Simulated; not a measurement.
# Si4Ru2Pr2, PBE +U: a self-consistent calculation at fixed positions

Program: an electronic-structure code (development build), plane waves with its own PAW datasets. The cell is strained, with displaced atoms. It was generated, and needn't be a real material.

## Input

Lengths are in Å, energies in eV and positions fractional. Keys for the starting density, mixing and convergence are left out.

```yaml
crystal:
  lattice:
    - [4.489001, 0.001901, -0.009471]
    - [0.001725, 4.092181, -0.015949]
    - [-1.783576, -0.032531, 8.104942]
  atoms:
    - { symbol: Si, position: [0.990434, 0.248754, 0.074837] }
    - { symbol: Si, position: [0.926628, 0.754226, 0.894771] }
    - { symbol: Ru, position: [0.086092, 0.276249, 0.378963] }
    - { symbol: Ru, position: [0.860519, 0.760935, 0.606422] }
    - { symbol: Pr, position: [0.425798, 0.182185, 0.778432] }
    - { symbol: Pr, position: [0.602288, 0.738386, 0.218378] }
    - { symbol: Si, position: [0.697641, 0.266328, 0.485503] }
    - { symbol: Si, position: [0.347036, 0.688117, 0.521601] }
kpoints:
  mp_grid: { grid: [4, 5, 3], shift: [0.0, 0.5, 0.0] }
magnetization:
  spin_polarized: true
scf:
  occupations: { method: fermi_dirac }
hamiltonian:
  pseudopotentials: { kind: paw }
  xc: pbe
  hubbard:
    projectors: all-electron-ortho-atomic
    sites: [{ species: Pr, l: f, u_eff: 2.15 }]
basis:
  ecutwfc: 420
```

## Result

- Free energy: -28173.6460 eV per cell, -3521.7057 eV per atom (its zero depends on the PAW datasets)
- Energy extrapolated to zero smearing: -28173.5920 eV per cell
- Valence electrons: 74
- k-points at the start of the run: 31
- Spin: collinear
- Total spin moment of the cell: about 4.1 μB

Electrons near each atom are the smooth valence density's integral over a sphere (radii in Å: Si 1.40, Ru 1.40, Pr 1.40). The spheres may overlap, only waves up to 11 Å⁻¹ are summed, and the values aren't ionic charges. The spin moments are the program's own, from other spheres that don't overlap.

| Atom | Electrons | Spin moment, μB |
|---|---|---|
| Si 1 | 3.38 | -0.01 |
| Si 2 | 3.49 | -0.01 |
| Ru 3 | 15.59 | -0.02 |
| Ru 4 | 15.69 | -0.01 |
| Pr 5 | 10.50 | 1.97 |
| Pr 6 | 10.46 | 1.98 |
| Si 7 | 4.39 | 0.00 |
| Si 8 | 4.12 | 0.00 |

Long-wave Fourier components of the smooth valence density, as its integral over the cell times exp(-iG·r), in electrons:

| h k l | d, Å | Re | Im |
|---|---|---|---|
| 0 0 1 | 8.101 | -19.2 | -0.29 |
| 1 0 0 | 4.382 | 6.69 | 5.91 |
| 1 0 -1 | 4.261 | -9.26 | 1.17 |
| 0 1 0 | 4.092 | 0.62 | 0.67 |
| 0 0 2 | 4.051 | -5.78 | 0.18 |
| 0 1 -1 | 3.664 | 5.65 | -5.76 |
| 0 1 1 | 3.641 | -1.52 | 4.62 |
| 1 0 1 | 3.546 | -12.8 | -4.64 |
| 1 0 -2 | 3.360 | -2.71 | -1.54 |
| 1 -1 0 | 2.992 | 14.1 | 2.63 |
| 1 1 0 | 2.990 | -18.8 | -1.96 |
| 1 1 -1 | 2.956 | 24.3 | 1.21 |
| 1 -1 -1 | 2.946 | -25.8 | -1.96 |
| 0 1 -2 | 2.890 | -22.7 | 2.08 |

This state isn't known to be the ground state. An open f shell has many self-consistent states, and a run often ends in a higher one.
